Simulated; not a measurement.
# O3Ti2Mg, a composed functional: a self-consistent calculation at fixed positions

Program: an electronic-structure code (development build), plane waves with its own PAW datasets. The cell is a known structure type with other elements put in, at an estimated volume. It was generated, and needn't be a real material.

## Input

Lengths are in Å, energies in eV and positions fractional. Keys for the starting density, mixing and convergence are left out.

```yaml
crystal:
  lattice:
    - [3.74898647, 0.0, 0.0]
    - [1.87449273, -5.51333642, 0.0]
    - [0.0, 0.0, -3.33063132]
  atoms:
    - { symbol: O, position: [0.5, 0.0, 0.0] }
    - { symbol: Ti, position: [0.3342, 0.3316, 0.0], spin: 1.0 }
    - { symbol: Ti, position: [0.6658, 0.6684, 0.0], spin: -1.0 }
    - { symbol: O, position: [0.1699, 0.6602, 0.0] }
    - { symbol: O, position: [0.8301, 0.3398, 0.0] }
    - { symbol: Mg, position: [0.0, 0.0, 0.5] }
kpoints:
  mp_grid: { grid: [5, 3, 5], shift: [0, 0, 0] }
magnetization:
  spin_polarized: true
scf:
  occupations: { method: fermi_dirac }
hamiltonian:
  pseudopotentials: { kind: paw }
  xc:
    exchange: hjs_pbesol
    correlation: pbesol
    exx: { coeff: 0.338, omega: 0.266 }
basis:
  ecutwfc: 420
```

## Result

- Free energy: -8578.0993 eV per cell, -1429.6832 eV per atom (its zero depends on the PAW datasets)
- Energy extrapolated to zero smearing: -8578.0802 eV per cell
- Valence electrons: 52
- k-points at the start of the run: 24
- Spin: collinear
- Total spin moment of the cell: about 0.6 μB

Electrons near each atom are the smooth valence density's integral over a sphere (radii in Å: O 0.95, Ti 1.40, Mg 1.40). The spheres may overlap, only waves up to 11 Å⁻¹ are summed, and the values aren't ionic charges. The spin moments are the program's own, from other spheres that don't overlap.

| Atom | Electrons | Spin moment, μB |
|---|---|---|
| O 1 | 5.86 | 0.01 |
| Ti 2 | 12.56 | 0.15 |
| Ti 3 | 12.56 | 0.15 |
| O 4 | 5.95 | 0.00 |
| O 5 | 5.95 | 0.00 |
| Mg 6 | 8.74 | 0.01 |

Long-wave Fourier components of the smooth valence density, as its integral over the cell times exp(-iG·r), in electrons:

| h k l | d, Å | Re | Im |
|---|---|---|---|
| 0 1 0 | 5.513 | -1.62 | 0.00 |
| 1 0 0 | 3.549 | -1.07 | 0.00 |
| 1 1 0 | 3.549 | -1.06 | 0.00 |
| 0 0 1 | 3.331 | 22.4 | 0.00 |
| 0 1 1 | 2.851 | -14.0 | 0.00 |
| 0 1 -1 | 2.851 | -14.0 | 0.00 |
| 0 2 0 | 2.757 | 0.21 | 0.00 |
| 1 2 0 | 2.625 | 7.36 | 0.00 |
| 1 -1 0 | 2.625 | 7.35 | 0.00 |
| 1 0 1 | 2.429 | -12.5 | 0.00 |
| 1 0 -1 | 2.429 | -12.5 | 0.00 |
| 1 1 1 | 2.429 | -12.5 | 0.00 |
| 1 1 -1 | 2.429 | -12.5 | 0.00 |
| 0 2 1 | 2.124 | -10.7 | 0.00 |

This state isn't known to be the ground state.
